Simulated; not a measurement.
# Ir4As12, a composed functional: a self-consistent calculation at fixed positions

Program: an electronic-structure code (development build), plane waves with its own PAW datasets. The cell is a slab in vacuum. It was generated, and needn't be a real material.

## Input

Lengths are in Å, energies in eV and positions fractional. Keys for the starting density, mixing and convergence are left out.

```yaml
crystal:
  lattice:
    - [7.376752, 0.0, 0.0]
    - [-2.656787, 6.811543, 0.0]
    - [0.0, 0.0, 17.11704]
  atoms:
    - { symbol: Ir, position: [0.248617, 0.323747, 0.197133] }
    - { symbol: Ir, position: [0.953439, 0.54789, 0.022826] }
    - { symbol: Ir, position: [0.739496, 0.82317, 0.183696] }
    - { symbol: Ir, position: [0.469462, 0.028397, 0.017207] }
    - { symbol: As, position: [0.857094, 0.162158, 0.195135] }
    - { symbol: As, position: [0.719157, 0.299329, 0.290243] }
    - { symbol: As, position: [0.595324, 0.455107, 0.199791] }
    - { symbol: As, position: [0.713721, 0.277881, 0.100134] }
    - { symbol: As, position: [0.279026, 0.033161, 0.132921] }
    - { symbol: As, position: [0.45127, 0.86754, 0.235629] }
    - { symbol: As, position: [0.193734, 0.611259, 0.230016] }
    - { symbol: As, position: [0.02687, 0.74807, 0.145155] }
    - { symbol: As, position: [0.244905, 0.450528, 0.065206] }
    - { symbol: As, position: [0.537156, 0.751592, 0.075416] }
    - { symbol: As, position: [0.218392, 0.161059, 0.315758] }
    - { symbol: As, position: [0.903714, 0.865376, 0.316571] }
kpoints:
  mp_grid: { grid: [3, 3, 1], shift: [0.5, 0.0, 0.0] }
magnetization:
  spin_polarized: false
scf:
  occupations: { method: fermi_dirac }
  lower_state_search: "off"
hamiltonian:
  pseudopotentials: { kind: paw }
  xc: { exchange: r2scan, correlation: pbe }
basis:
  ecutwfc: 500
```

## Result

- Free energy: -106146.2866 eV per cell, -6634.1429 eV per atom (its zero depends on the PAW datasets)
- Energy extrapolated to zero smearing: -106146.1446 eV per cell
- Valence electrons: 248
- k-points at the start of the run: 5
- Spin: not polarised

Electrons near each atom are the smooth valence density's integral over a sphere (radii in Å: Ir 1.40, As 1.40). The spheres may overlap, only waves up to 11 Å⁻¹ are summed, and the values aren't ionic charges.

| Atom | Electrons |
|---|---|
| Ir 1 | 16.40 |
| Ir 2 | 15.78 |
| Ir 3 | 16.43 |
| Ir 4 | 15.86 |
| As 5 | 14.57 |
| As 6 | 14.11 |
| As 7 | 14.45 |
| As 8 | 14.36 |
| As 9 | 14.36 |
| As 10 | 14.38 |
| As 11 | 14.57 |
| As 12 | 14.46 |
| As 13 | 14.07 |
| As 14 | 14.26 |
| As 15 | 14.01 |
| As 16 | 13.87 |

Long-wave Fourier components of the smooth valence density, as its integral over the cell times exp(-iG·r), in electrons:

| h k l | d, Å | Re | Im |
|---|---|---|---|
| 0 0 1 | 17.117 | 99.9 | -178 |
| 0 0 2 | 8.559 | -56.4 | -87.9 |
| 1 0 0 | 6.872 | -5.90 | -2.25 |
| 0 1 0 | 6.811 | 3.26 | -2.23 |
| 1 0 1 | 6.378 | -13.9 | -3.87 |
| 1 0 -1 | 6.378 | -14.4 | -3.80 |
| 0 1 1 | 6.329 | -15.7 | 0.85 |
| 0 1 -1 | 6.329 | -7.21 | 13.7 |
| 1 -1 0 | 6.063 | -13.0 | -3.96 |
| 1 -1 1 | 5.715 | -28.9 | -5.99 |
| 1 -1 -1 | 5.715 | -30.4 | 8.72 |
| 0 0 3 | 5.706 | -15.6 | 7.80 |
| 1 0 2 | 5.359 | -10.2 | 9.39 |
| 1 0 -2 | 5.359 | -4.74 | -17.4 |

This state isn't known to be the ground state.
